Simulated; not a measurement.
# Pb2W4, r2SCAN: a self-consistent calculation at fixed positions

Program: an electronic-structure code (development build), plane waves with its own PAW datasets. The cell is a known structure type with other elements put in, at an estimated volume. It was generated, and needn't be a real material.

## Input

Lengths are in Å, energies in eV and positions fractional. Keys for the starting density, mixing and convergence are left out.

```yaml
crystal:
  lattice:
    - [-3.26599412, 3.26599412, 2.78266447]
    - [3.26599412, -3.26599412, 2.78266447]
    - [3.26599412, 3.26599412, -2.78266447]
  atoms:
    - { symbol: Pb, position: [0.25, 0.25, 0.0] }
    - { symbol: Pb, position: [0.75, 0.75, 0.0] }
    - { symbol: W, position: [0.6692, 0.1692, 0.8384] }
    - { symbol: W, position: [0.1692, 0.3308, 0.5] }
    - { symbol: W, position: [0.3308, 0.8308, 0.1616] }
    - { symbol: W, position: [0.8308, 0.6692, 0.5] }
kpoints:
  mp_grid: { grid: [4, 4, 4], shift: [0.5, 0.5, 0.5] }
magnetization:
  spin_polarized: false
scf:
  occupations: { method: fermi_dirac, width: 0.0468 }
  lower_state_search: "off"
hamiltonian:
  pseudopotentials: { kind: paw }
  xc: r2scan
basis:
  ecutwfc: 500
```

## Result

- Free energy: -65419.4096 eV per cell, -10903.2349 eV per atom (its zero depends on the PAW datasets)
- Energy extrapolated to zero smearing: -65419.3848 eV per cell
- Valence electrons: 84
- k-points at the start of the run: 11
- Spin: not polarised

Electrons near each atom are the smooth valence density's integral over a sphere (radii in Å: Pb 1.40, W 1.40). The spheres may overlap, only waves up to 11 Å⁻¹ are summed, and the values aren't ionic charges.

| Atom | Electrons |
|---|---|
| Pb 1 | 12.66 |
| Pb 2 | 12.66 |
| W 3 | 12.17 |
| W 4 | 12.17 |
| W 5 | 12.17 |
| W 6 | 12.17 |

Long-wave Fourier components of the smooth valence density, as its integral over the cell times exp(-iG·r), in electrons:

| h k l | d, Å | Re | Im |
|---|---|---|---|
| 0 0 1 | 4.619 | 10.9 | 0.00 |
| 1 -1 0 | 4.619 | 10.9 | 0.00 |
| 1 -1 -1 | 3.266 | -0.62 | 0.00 |
| 1 -1 1 | 3.266 | -0.62 | 0.00 |
| 1 1 -1 | 2.783 | 12.8 | 0.00 |
| 0 1 1 | 2.587 | 17.7 | 0.00 |
| 1 -2 0 | 2.587 | -17.7 | 0.00 |
| 1 -2 1 | 2.587 | 17.7 | 0.00 |
| 2 -1 0 | 2.587 | 17.7 | 0.00 |
| 0 1 -2 | 2.587 | -17.7 | 0.00 |
| 1 0 1 | 2.587 | -17.7 | 0.00 |
| 1 0 -2 | 2.587 | 17.7 | 0.00 |
| 2 -1 -1 | 2.587 | -17.7 | 0.00 |
| 0 2 -1 | 2.384 | -16.4 | 0.00 |

This state isn't known to be the ground state.
